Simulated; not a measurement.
# Bi2Se2Ti3Ag, a composed functional +U: a self-consistent calculation at fixed positions

Program: an electronic-structure code (development build), plane waves with its own PAW datasets. The cell is a stack of two films. It was generated, and needn't be a real material.

## Input

Lengths are in Å, energies in eV and positions fractional. Keys for the starting density, mixing and convergence are left out.

```yaml
crystal:
  lattice:
    - [3.886471, 0.000554, -0.025675]
    - [-0.000571, -3.993059, 0.001147]
    - [-0.078122, -0.003385, 11.55593]
  atoms:
    - { symbol: Bi, position: [0.334257, 0.915235, 0.210997] }
    - { symbol: Bi, position: [0.398988, 0.841727, 0.52964] }
    - { symbol: Se, position: [0.857939, 0.371839, 0.07736] }
    - { symbol: Se, position: [0.904597, 0.374185, 0.356509] }
    - { symbol: Ti, position: [0.015729, 0.08547, 0.678042], spin: 1.0 }
    - { symbol: Ti, position: [0.025879, 0.641207, 0.896749], spin: 1.0 }
    - { symbol: Ag, position: [0.502533, 0.631815, 0.706344] }
    - { symbol: Ti, position: [0.553254, 0.134266, 0.907271], spin: 1.0 }
kpoints:
  mp_grid: { grid: [5, 5, 2], shift: [0.0, 0.0, 0.5] }
magnetization:
  spin_polarized: true
scf:
  occupations: { method: fermi_dirac }
hamiltonian:
  pseudopotentials: { kind: paw }
  xc: { exchange: r2scan, correlation: pbesol }
  hubbard: { projectors: atomic, sites: [{ species: Ti, l: d, u_eff: 1.81 }] }
total_charge: 2
basis:
  ecutwfc: 500
```

## Result

- Free energy: -50971.2335 eV per cell, -6371.4042 eV per atom (its zero depends on the PAW datasets)
- Energy extrapolated to zero smearing: -50971.1631 eV per cell
- Valence electrons: 115
- k-points at the start of the run: 25
- Spin: collinear
- Total spin moment of the cell: about 5.2 μB

Electrons near each atom are the smooth valence density's integral over a sphere (radii in Å: Bi 1.40, Se 1.40, Ti 1.40, Ag 1.40). The spheres may overlap, only waves up to 11 Å⁻¹ are summed, and the values aren't ionic charges. The spin moments are the program's own, from other spheres that don't overlap.

| Atom | Electrons | Spin moment, μB |
|---|---|---|
| Bi 1 | 12.40 | 0.02 |
| Bi 2 | 13.02 | 0.01 |
| Se 3 | 15.11 | -0.06 |
| Se 4 | 14.71 | 0.03 |
| Ti 5 | 10.74 | 1.35 |
| Ti 6 | 10.73 | 1.11 |
| Ag 7 | 18.53 | 0.04 |
| Ti 8 | 10.68 | 1.16 |

Long-wave Fourier components of the smooth valence density, as its integral over the cell times exp(-iG·r), in electrons:

| h k l | d, Å | Re | Im |
|---|---|---|---|
| 0 0 1 | 11.555 | 2.24 | 10.8 |
| 0 0 2 | 5.778 | -8.51 | -5.57 |
| 0 1 0 | 3.993 | -5.87 | 2.14 |
| 1 0 0 | 3.886 | -0.43 | 3.35 |
| 0 0 3 | 3.852 | 12.2 | -0.66 |
| 0 1 1 | 3.775 | -20.3 | -9.57 |
| 0 1 -1 | 3.773 | 9.21 | -11.2 |
| 1 0 -1 | 3.698 | 4.34 | 23.4 |
| 1 0 1 | 3.669 | 10.1 | -4.62 |
| 0 1 2 | 3.286 | 6.94 | -13.5 |
| 0 1 -2 | 3.284 | -7.95 | 0.37 |
| 1 0 -2 | 3.245 | 10.9 | -3.10 |
| 1 0 2 | 3.205 | -0.75 | 15.5 |
| 0 0 4 | 2.889 | -10.8 | 12.8 |

This state isn't known to be the ground state.
